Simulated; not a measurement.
# MgTi3N, a composed functional: a self-consistent calculation at fixed positions

Program: an electronic-structure code (development build), plane waves with its own PAW datasets. The cell is a known structure type with other elements put in, at an estimated volume. It was generated, and needn't be a real material.

## Input

Lengths are in Å, energies in eV and positions fractional. Keys for the starting density, mixing and convergence are left out.

```yaml
crystal:
  lattice:
    - [4.082156, 0.0, 0.0]
    - [0.0, 4.082156, 0.0]
    - [0.0, 0.0, 4.082156]
  atoms:
    - { symbol: Mg, position: [0.0, 0.0, 0.0] }
    - { symbol: Ti, position: [0.0, 0.5, 0.5], spin: 1.0 }
    - { symbol: Ti, position: [0.5, 0.0, 0.5], spin: 1.0 }
    - { symbol: Ti, position: [0.5, 0.5, 0.0], spin: 1.0 }
    - { symbol: "N", position: [0.5, 0.5, 0.5] }
kpoints:
  mp_grid: { grid: [3, 3, 3], shift: [0, 0, 0] }
magnetization:
  spin_polarized: true
scf:
  occupations: { method: fermi_dirac }
hamiltonian:
  pseudopotentials: { kind: paw }
  xc:
    exchange: pbe
    correlation: pbe
    exx: { coeff: 0.29, omega: 0.168 }
basis:
  ecutwfc: 420
```

## Result

The hybrid ran on the mesh above. Its free energy and density were then corrected to a 5×5×5 mesh, by adding the change that a PBE run showed between the two meshes.

- Free energy: -9808.1836 eV per cell, -1961.6367 eV per atom (its zero depends on the PAW datasets)
- Valence electrons: 51
- k-points at the start of the run: 4
- Spin: collinear, with every site's spin moment under 0.01 μB

Electrons near each atom are the smooth valence density's integral over a sphere (radii in Å: Mg 1.40, Ti 1.40, N 1.02). The spheres may overlap, only waves up to 11 Å⁻¹ are summed, and the values aren't ionic charges.

| Atom | Electrons |
|---|---|
| Mg 1 | 9.41 |
| Ti 2 | 11.27 |
| Ti 3 | 11.27 |
| Ti 4 | 11.27 |
| N 5 | 5.20 |

Long-wave Fourier components of the smooth valence density, as its integral over the cell times exp(-iG·r), in electrons:

| h k l | d, Å | Re | Im |
|---|---|---|---|
| 0 0 1 | 4.082 | -4.80 | 0.00 |
| 0 1 0 | 4.082 | -4.80 | 0.00 |
| 1 0 0 | 4.082 | -4.80 | 0.00 |
| 0 1 1 | 2.886 | 3.30 | 0.00 |
| 0 1 -1 | 2.886 | 3.30 | 0.00 |
| 1 0 1 | 2.886 | 3.30 | 0.00 |
| 1 0 -1 | 2.886 | 3.30 | 0.00 |
| 1 1 0 | 2.886 | 3.30 | 0.00 |
| 1 -1 0 | 2.886 | 3.30 | 0.00 |
| 1 1 1 | 2.357 | 20.8 | 0.00 |
| 1 1 -1 | 2.357 | 20.8 | 0.00 |
| 1 -1 1 | 2.357 | 20.8 | 0.00 |
| 1 -1 -1 | 2.357 | 20.8 | 0.00 |
| 0 0 2 | 2.041 | 22.8 | 0.00 |

This state isn't known to be the ground state.
